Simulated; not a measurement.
# B4Be2, PBE: a self-consistent calculation at fixed positions

Program: an electronic-structure code (development build), plane waves with its own PAW datasets. The cell is a known structure type with other elements put in, at an estimated volume. It was generated, and needn't be a real material.

## Input

Lengths are in Å, energies in eV and positions fractional. Keys for the starting density, mixing and convergence are left out.

```yaml
crystal:
  lattice:
    - [0.0, 0.0, 3.658219]
    - [3.652157, 0.0, 0.0]
    - [1.826079, 3.429694, -1.829109]
  atoms:
    - { symbol: B, position: [0.11811, 0.1032, 0.23622] }
    - { symbol: B, position: [0.88189, 0.8968, 0.76378] }
    - { symbol: B, position: [0.38189, 0.33942, 0.76378] }
    - { symbol: B, position: [0.61811, 0.66058, 0.23622] }
    - { symbol: Be, position: [0.25, 0.0, 0.0] }
    - { symbol: Be, position: [0.75, 0.0, 0.0] }
kpoints:
  mp_grid: { grid: [6, 6, 5], shift: [0.5, 0.0, 0.0] }
magnetization:
  spin_polarized: false
scf:
  occupations: { method: fermi_dirac }
  lower_state_search: "off"
hamiltonian:
  pseudopotentials: { kind: paw }
  xc: pbe
basis:
  ecutwfc: 420
```

## Result

- Free energy: -787.6119 eV per cell, -131.2686 eV per atom (its zero depends on the PAW datasets)
- Energy extrapolated to zero smearing: -787.5746 eV per cell
- Valence electrons: 16
- k-points at the start of the run: 90
- Spin: not polarised

Electrons near each atom are the smooth valence density's integral over a sphere (radii in Å: B 1.15, Be 1.31). The spheres may overlap, only waves up to 11 Å⁻¹ are summed, and the values aren't ionic charges.

| Atom | Electrons |
|---|---|
| B 1 | 2.92 |
| B 2 | 2.92 |
| B 3 | 2.92 |
| B 4 | 2.92 |
| Be 5 | 5.23 |
| Be 6 | 5.23 |

Long-wave Fourier components of the smooth valence density, as its integral over the cell times exp(-iG·r), in electrons:

| h k l | d, Å | Re | Im |
|---|---|---|---|
| 0 0 1 | 3.430 | 2.83 | 0.00 |
| 0 1 0 | 3.224 | 2.85 | 0.00 |
| 0 1 1 | 3.224 | 2.84 | 0.00 |
| 1 1 1 | 2.064 | -1.96 | 0.00 |
| 1 -1 0 | 2.064 | 1.96 | 0.00 |
| 1 1 -1 | 2.064 | 1.96 | 0.00 |
| 1 -1 -2 | 2.064 | -1.96 | 0.00 |
| 0 1 2 | 1.938 | 0.16 | 0.00 |
| 0 1 -1 | 1.938 | 0.15 | 0.00 |
| 2 0 -1 | 1.829 | 0.64 | 0.00 |
| 0 2 1 | 1.826 | -0.86 | 0.00 |
| 0 0 2 | 1.715 | -0.70 | 0.00 |
| 2 0 0 | 1.614 | 0.39 | 0.00 |
| 2 0 -2 | 1.614 | 0.39 | 0.00 |

This state isn't known to be the ground state.
